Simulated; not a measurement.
# Te2La2, PBE with spin-orbit coupling: a self-consistent calculation at fixed positions

Program: an electronic-structure code (development build), plane waves with its own PAW datasets. The cell is strained, with displaced atoms. It was generated, and needn't be a real material.

## Input

Lengths are in Å, energies in eV and positions fractional. Keys for the starting density, mixing and convergence are left out.

```yaml
crystal:
  lattice:
    - [-3.275495, 6.476381, 3.046162]
    - [3.109521, -0.109573, 3.099333]
    - [3.11643, 3.216899, -0.116482]
  atoms:
    - { symbol: Te, position: [0.234154, 0.7526, 0.502835] }
    - { symbol: Te, position: [0.732298, 0.222075, 0.535275] }
    - { symbol: La, position: [0.989319, 0.026858, 0.004553] }
    - { symbol: La, position: [0.49531, 0.481085, 0.007248] }
kpoints:
  mp_grid: { grid: [3, 5, 5], shift: [0.5, 0.5, 0.5] }
magnetization:
  noncollinear: true
  spin_orbit: true
scf:
  occupations: { method: fermi_dirac }
hamiltonian:
  pseudopotentials: { kind: paw_fr }
  xc: pbe
basis:
  ecutwfc: 420
```

## Result

- Free energy: -26482.2808 eV per cell, -6620.5702 eV per atom (its zero depends on the PAW datasets)
- Energy extrapolated to zero smearing: -26482.2347 eV per cell
- Valence electrons: 54
- k-points at the start of the run: 38
- Spin: spinor wavefunctions, with every site's spin moment under 0.01 μB

Electrons near each atom are the smooth valence density's integral over a sphere (radii in Å: Te 1.40, La 1.40). The spheres may overlap, only waves up to 11 Å⁻¹ are summed, and the values aren't ionic charges.

| Atom | Electrons |
|---|---|
| Te 1 | 14.29 |
| Te 2 | 14.31 |
| La 3 | 8.24 |
| La 4 | 8.25 |

Long-wave Fourier components of the smooth valence density, as its integral over the cell times exp(-iG·r), in electrons:

| h k l | d, Å | Re | Im |
|---|---|---|---|
| 1 0 0 | 7.369 | -0.18 | 0.33 |
| 1 0 1 | 3.932 | -2.23 | 0.36 |
| 0 1 0 | 3.825 | 2.12 | -1.46 |
| 0 1 1 | 3.742 | 0.04 | -1.51 |
| 0 0 1 | 3.736 | -11.1 | 2.25 |
| 1 -1 0 | 3.722 | -11.4 | 0.22 |
| 2 0 0 | 3.684 | -10.9 | -3.60 |
| 1 1 1 | 3.557 | -11.3 | -1.55 |
| 2 0 1 | 3.252 | 29.1 | 2.37 |
| 1 -1 -1 | 3.153 | 27.9 | 3.78 |
| 1 1 0 | 3.141 | 27.6 | 3.77 |
| 2 -1 0 | 2.977 | -1.75 | 1.23 |
| 1 0 -1 | 2.943 | 1.94 | 0.53 |
| 2 1 1 | 2.846 | 0.12 | -0.71 |

This state isn't known to be the ground state.
